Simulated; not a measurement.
# Pd3Dy, a composed functional: a self-consistent calculation at fixed positions

Program: an electronic-structure code (development build), plane waves with its own PAW datasets. The cell is a known structure type with other elements put in, at an estimated volume. It was generated, and needn't be a real material.

## Input

Lengths are in Å, energies in eV and positions fractional. Keys for the starting density, mixing and convergence are left out.

```yaml
crystal:
  lattice:
    - [4.05477, 0.0, 0.0]
    - [0.0, 4.05477, 0.0]
    - [0.0, 0.0, 4.05477]
  atoms:
    - { symbol: Pd, position: [0.0, 0.5, 0.5] }
    - { symbol: Pd, position: [0.5, 0.0, 0.5] }
    - { symbol: Pd, position: [0.5, 0.5, 0.0] }
    - { symbol: Dy, position: [0.0, 0.0, 0.0] }
kpoints:
  mp_grid: { grid: [5, 5, 5], shift: [0.0, 0.0, 0.0] }
magnetization:
  spin_polarized: false
scf:
  occupations: { method: fermi_dirac }
  lower_state_search: standard
hamiltonian:
  pseudopotentials: { kind: paw }
  xc: { exchange: r2scan, correlation: pbe }
basis:
  ecutwfc: 500
```

## Result

- Free energy: -31571.0384 eV per cell, -7892.7596 eV per atom (its zero depends on the PAW datasets)
- Energy extrapolated to zero smearing: -31570.8869 eV per cell
- Valence electrons: 74
- k-points at the start of the run: 63 (the crystal's symmetry wasn't imposed)
- Spin: not polarised

Electrons near each atom are the smooth valence density's integral over a sphere (radii in Å: Pd 1.40, Dy 1.40). The spheres may overlap, only waves up to 11 Å⁻¹ are summed, and the values aren't ionic charges.

| Atom | Electrons |
|---|---|
| Pd 1 | 17.42 |
| Pd 2 | 17.42 |
| Pd 3 | 17.42 |
| Dy 4 | 18.03 |

Long-wave Fourier components of the smooth valence density, as its integral over the cell times exp(-iG·r), in electrons:

| h k l | d, Å | Re | Im |
|---|---|---|---|
| 0 0 1 | 4.055 | 0.93 | 0.00 |
| 0 1 0 | 4.055 | 0.93 | 0.00 |
| 1 0 0 | 4.055 | 0.93 | 0.00 |
| 0 1 1 | 2.867 | 0.90 | 0.00 |
| 0 1 -1 | 2.867 | 0.90 | 0.00 |
| 1 0 1 | 2.867 | 0.90 | 0.00 |
| 1 0 -1 | 2.867 | 0.90 | 0.00 |
| 1 1 0 | 2.867 | 0.90 | 0.00 |
| 1 -1 0 | 2.867 | 0.90 | 0.00 |
| 1 1 1 | 2.341 | 37.7 | 0.00 |
| 1 1 -1 | 2.341 | 37.7 | 0.00 |
| 1 -1 1 | 2.341 | 37.7 | 0.00 |
| 1 -1 -1 | 2.341 | 37.7 | 0.00 |
| 0 0 2 | 2.027 | 31.4 | 0.00 |

This state isn't known to be the ground state.
